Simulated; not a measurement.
# Pb2F2Cl2, r2SCAN: a self-consistent calculation at fixed positions

Program: an electronic-structure code (development build), plane waves with its own PAW datasets. The cell is a slab in vacuum. It was generated, and needn't be a real material.

## Input

Lengths are in Å, energies in eV and positions fractional. Keys for the starting density, mixing and convergence are left out.

```yaml
crystal:
  lattice:
    - [8.25475, 0.0, 0.0]
    - [0.032705, -4.121878, 0.0]
    - [0.0, 0.0, 14.775098]
  atoms:
    - { symbol: Pb, position: [0.32292, 0.474324, 0.133633] }
    - { symbol: Pb, position: [0.914133, 0.986473, 0.109848] }
    - { symbol: F, position: [0.194395, 0.974922, 0.18226] }
    - { symbol: F, position: [0.063427, 0.469338, 0.065199] }
    - { symbol: Cl, position: [0.693699, 0.491594, 0.029091] }
    - { symbol: Cl, position: [0.565425, 0.970961, 0.216118] }
kpoints:
  mp_grid: { grid: [2, 5, 1], shift: [0.5, 0.5, 0.0] }
magnetization:
  spin_polarized: false
scf:
  occupations: { method: fermi_dirac }
  lower_state_search: "off"
hamiltonian:
  pseudopotentials: { kind: paw }
  xc: r2scan
basis:
  ecutwfc: 500
```

## Result

- Free energy: -27632.5649 eV per cell, -4605.4275 eV per atom (its zero depends on the PAW datasets)
- Energy extrapolated to zero smearing: -27632.5649 eV per cell
- Valence electrons: 56
- k-points at the start of the run: 5
- Spin: not polarised

Electrons near each atom are the smooth valence density's integral over a sphere (radii in Å: Pb 1.40, F 0.96, Cl 1.28). The spheres may overlap, only waves up to 11 Å⁻¹ are summed, and the values aren't ionic charges.

| Atom | Electrons |
|---|---|
| Pb 1 | 11.70 |
| Pb 2 | 11.69 |
| F 3 | 6.70 |
| F 4 | 6.71 |
| Cl 5 | 6.16 |
| Cl 6 | 6.15 |

Long-wave Fourier components of the smooth valence density, as its integral over the cell times exp(-iG·r), in electrons:

| h k l | d, Å | Re | Im |
|---|---|---|---|
| 0 0 1 | 14.775 | 36.7 | -35.6 |
| 1 0 0 | 8.255 | 5.43 | -4.99 |
| 0 0 2 | 7.388 | 1.26 | -38.9 |
| 1 0 1 | 7.206 | 0.33 | -2.03 |
| 1 0 -1 | 7.206 | 15.1 | 0.01 |
| 1 0 2 | 5.505 | 0.14 | -0.14 |
| 1 0 -2 | 5.505 | 16.0 | 15.2 |
| 0 0 3 | 4.925 | -16.3 | -18.1 |
| 1 0 3 | 4.229 | 0.22 | -0.10 |
| 1 0 -3 | 4.229 | 1.13 | 24.9 |
| 2 0 0 | 4.127 | -2.09 | 0.39 |
| 0 1 0 | 4.122 | 0.07 | -0.29 |
| 2 0 1 | 3.975 | -0.10 | 3.06 |
| 2 0 -1 | 3.975 | -2.50 | 0.20 |

This state isn't known to be the ground state.
